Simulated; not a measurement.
# Be2H2F4, r2SCAN50: a self-consistent calculation at fixed positions

Program: an electronic-structure code (development build), plane waves with its own PAW datasets. The cell is a known structure type with other elements put in, then strained and with its atoms displaced. It was generated, and needn't be a real material.

## Input

Lengths are in Å, energies in eV and positions fractional. Keys for the starting density, mixing and convergence are left out.

```yaml
crystal:
  lattice:
    - [-2.290984, 2.344028, 2.697078]
    - [2.381204, -2.369638, 2.793517]
    - [2.397013, 2.475667, -2.7184]
  atoms:
    - { symbol: Be, position: [0.24186, 0.229963, 0.992619] }
    - { symbol: Be, position: [0.781949, 0.77479, 0.015701] }
    - { symbol: H, position: [0.518889, 0.980613, 0.518854] }
    - { symbol: H, position: [0.03315, 0.491081, 0.49109] }
    - { symbol: F, position: [0.688636, 0.161625, 0.785974] }
    - { symbol: F, position: [0.106369, 0.350631, 0.479206] }
    - { symbol: F, position: [0.342728, 0.863272, 0.21543] }
    - { symbol: F, position: [0.842329, 0.629212, 0.499182] }
kpoints:
  mp_grid: { grid: [3, 3, 3], shift: [0, 0, 0] }
magnetization:
  spin_polarized: false
scf:
  occupations: { method: fermi_dirac }
hamiltonian:
  pseudopotentials: { kind: paw }
  xc: r2scan50
basis:
  ecutwfc: 500
```

## Result

The hybrid ran on the mesh above. Its free energy and density were then corrected to a 5×5×5 mesh, by adding the change that an r2SCAN run showed between the two meshes.

- Free energy: -3444.3471 eV per cell, -430.5434 eV per atom (its zero depends on the PAW datasets)
- Valence electrons: 34
- k-points at the start of the run: 14
- Spin: not polarised

Electrons near each atom are the smooth valence density's integral over a sphere (radii in Å: Be 1.31, H 0.66, F 0.96). The spheres may overlap, only waves up to 11 Å⁻¹ are summed, and the values aren't ionic charges.

| Atom | Electrons |
|---|---|
| Be 1 | 1.19 |
| Be 2 | 1.19 |
| H 3 | 1.42 |
| H 4 | 2.46 |
| F 5 | 6.95 |
| F 6 | 7.14 |
| F 7 | 6.89 |
| F 8 | 6.92 |

Long-wave Fourier components of the smooth valence density, as its integral over the cell times exp(-iG·r), in electrons:

| h k l | d, Å | Re | Im |
|---|---|---|---|
| 0 1 0 | 3.661 | -0.60 | -0.95 |
| 0 1 -1 | 3.638 | 0.45 | 0.40 |
| 1 0 0 | 3.602 | 2.36 | 1.82 |
| 1 0 -1 | 3.545 | 1.40 | -1.45 |
| 0 0 1 | 3.468 | -9.06 | -0.74 |
| 1 -1 0 | 3.317 | -9.81 | 0.55 |
| 1 1 -1 | 2.744 | 20.9 | -0.13 |
| 1 -1 1 | 2.408 | -3.13 | -0.21 |
| 1 -1 -1 | 2.386 | -1.53 | -0.26 |
| 1 1 0 | 2.169 | -5.50 | -2.56 |
| 0 2 -1 | 2.146 | -8.19 | 1.16 |
| 1 1 -2 | 2.135 | -9.40 | -0.69 |
| 2 0 -1 | 2.084 | -7.01 | 2.01 |
| 0 1 1 | 2.041 | 12.4 | 0.11 |

This state isn't known to be the ground state.
